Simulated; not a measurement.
# Cu2Sc2O4, PBE: a self-consistent calculation at fixed positions

Program: an electronic-structure code (development build), plane waves with its own PAW datasets. The cell is strained, with displaced atoms. It was generated, and needn't be a real material.

## Input

Lengths are in Å, energies in eV and positions fractional. Keys for the starting density, mixing and convergence are left out.

```yaml
crystal:
  lattice:
    - [1.786844, 2.667318, 0.041771]
    - [-1.681278, 2.60637, -0.018118]
    - [0.212242, 0.048395, 11.398763]
  atoms:
    - { symbol: Cu, position: [0.33161, 0.343176, 0.256385] }
    - { symbol: Cu, position: [0.654469, 0.625431, 0.752055] }
    - { symbol: Sc, position: [0.013078, 0.99053, 0.999627] }
    - { symbol: Sc, position: [0.966414, 0.00189, 0.496912] }
    - { symbol: O, position: [0.329419, 0.337272, 0.092591] }
    - { symbol: O, position: [0.643699, 0.74225, 0.586392] }
    - { symbol: O, position: [0.406496, 0.30381, 0.420523] }
    - { symbol: O, position: [0.716887, 0.631408, 0.916751] }
kpoints:
  mp_grid: { grid: [6, 6, 2], shift: [0.5, 0.0, 0.5] }
magnetization:
  spin_polarized: false
scf:
  occupations: { method: fermi_dirac }
  lower_state_search: "off"
hamiltonian:
  pseudopotentials: { kind: paw }
  xc: pbe
basis:
  ecutwfc: 420
```

## Result

- Free energy: -19799.5453 eV per cell, -2474.9432 eV per atom (its zero depends on the PAW datasets)
- Energy extrapolated to zero smearing: -19799.5453 eV per cell
- Valence electrons: 84
- k-points at the start of the run: 36
- Spin: not polarised

Electrons near each atom are the smooth valence density's integral over a sphere (radii in Å: Cu 1.40, Sc 1.40, O 0.95). The spheres may overlap, only waves up to 11 Å⁻¹ are summed, and the values aren't ionic charges.

| Atom | Electrons |
|---|---|
| Cu 1 | 18.78 |
| Cu 2 | 18.66 |
| Sc 3 | 10.04 |
| Sc 4 | 10.44 |
| O 5 | 5.74 |
| O 6 | 5.77 |
| O 7 | 5.78 |
| O 8 | 5.77 |

Long-wave Fourier components of the smooth valence density, as its integral over the cell times exp(-iG·r), in electrons:

| h k l | d, Å | Re | Im |
|---|---|---|---|
| 0 0 1 | 11.393 | -0.70 | -0.24 |
| 0 0 2 | 5.697 | -6.02 | 1.66 |
| 0 0 3 | 3.798 | 0.33 | -0.41 |
| 1 0 0 | 2.946 | -12.5 | 1.63 |
| 1 0 1 | 2.877 | -28.1 | -1.53 |
| 0 0 4 | 2.848 | 31.0 | -1.52 |
| 0 1 0 | 2.847 | -12.7 | -1.74 |
| 1 0 -1 | 2.829 | 34.3 | -1.32 |
| 0 1 -1 | 2.778 | 26.5 | 2.47 |
| 0 1 1 | 2.746 | -32.0 | -1.31 |
| 1 0 2 | 2.655 | 19.9 | 2.12 |
| 1 1 0 | 2.635 | -6.21 | 1.24 |
| 1 0 -2 | 2.581 | 22.3 | 2.20 |
| 0 1 -2 | 2.572 | 23.1 | 3.83 |

This state isn't known to be the ground state.
